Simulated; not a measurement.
# Na2Se4As2K4, r2SCAN: a self-consistent calculation at fixed positions

Program: an electronic-structure code (development build), plane waves with its own PAW datasets. The cell is a known structure type with other elements put in, then strained and with its atoms displaced. It was generated, and needn't be a real material.

## Input

Lengths are in Å, energies in eV and positions fractional. Keys for the starting density, mixing and convergence are left out.

```yaml
crystal:
  lattice:
    - [-0.063882, -0.254118, 7.016497]
    - [6.659131, 0.097991, -0.063769]
    - [3.472133, 7.986264, -3.826512]
  atoms:
    - { symbol: Na, position: [0.221504, 0.018518, 0.953189] }
    - { symbol: Na, position: [0.75267, 0.957486, 0.012038] }
    - { symbol: Se, position: [0.601652, 0.613989, 0.218198] }
    - { symbol: Se, position: [0.33071, 0.391807, 0.755717] }
    - { symbol: Se, position: [0.905904, 0.835957, 0.808557] }
    - { symbol: Se, position: [0.058508, 0.20729, 0.188547] }
    - { symbol: As, position: [0.71122, 0.5347, 0.975236] }
    - { symbol: As, position: [0.215664, 0.479249, 0.008495] }
    - { symbol: K, position: [0.834129, 0.409109, 0.663655] }
    - { symbol: K, position: [0.19078, 0.600841, 0.354037] }
    - { symbol: K, position: [0.687562, 0.071184, 0.308216] }
    - { symbol: K, position: [0.335857, 0.913804, 0.643247] }
kpoints:
  mp_grid: { grid: [3, 3, 3], shift: [0.5, 0.5, 0.0] }
magnetization:
  spin_polarized: false
scf:
  occupations: { method: fermi_dirac, width: 0.0314 }
  lower_state_search: "off"
hamiltonian:
  pseudopotentials: { kind: paw }
  xc: r2scan
basis:
  ecutwfc: 500
```

## Result

- Free energy: -40795.0555 eV per cell, -3399.5880 eV per atom (its zero depends on the PAW datasets)
- Energy extrapolated to zero smearing: -40795.0405 eV per cell
- Valence electrons: 148
- k-points at the start of the run: 14
- Spin: not polarised

Electrons near each atom are the smooth valence density's integral over a sphere (radii in Å: Na 1.40, Se 1.40, As 1.40, K 1.40). The spheres may overlap, only waves up to 11 Å⁻¹ are summed, and the values aren't ionic charges.

| Atom | Electrons |
|---|---|
| Na 1 | 8.34 |
| Na 2 | 8.27 |
| Se 3 | 14.91 |
| Se 4 | 14.95 |
| Se 5 | 14.99 |
| Se 6 | 14.98 |
| As 7 | 13.75 |
| As 8 | 13.79 |
| K 9 | 7.83 |
| K 10 | 7.83 |
| K 11 | 7.82 |
| K 12 | 7.84 |

Long-wave Fourier components of the smooth valence density, as its integral over the cell times exp(-iG·r), in electrons:

| h k l | d, Å | Re | Im |
|---|---|---|---|
| 0 0 1 | 7.792 | 42.1 | 2.96 |
| 1 0 -1 | 6.567 | -1.74 | 1.32 |
| 1 0 0 | 6.221 | 7.80 | -1.17 |
| 0 1 1 | 6.184 | -13.8 | 2.72 |
| 0 1 0 | 6.061 | -20.8 | 2.17 |
| 1 -1 -1 | 4.866 | 2.83 | -0.27 |
| 1 1 0 | 4.784 | -4.54 | -1.05 |
| 1 0 -2 | 4.324 | 3.47 | -4.23 |
| 1 -1 -2 | 4.265 | -30.8 | -11.6 |
| 0 1 2 | 4.152 | -13.5 | 9.21 |
| 1 1 -1 | 4.131 | 16.4 | 3.69 |
| 0 1 -1 | 4.041 | -2.30 | -0.05 |
| 1 0 1 | 4.035 | 15.4 | 7.38 |
| 1 1 1 | 4.024 | -29.3 | -6.72 |

This state isn't known to be the ground state.
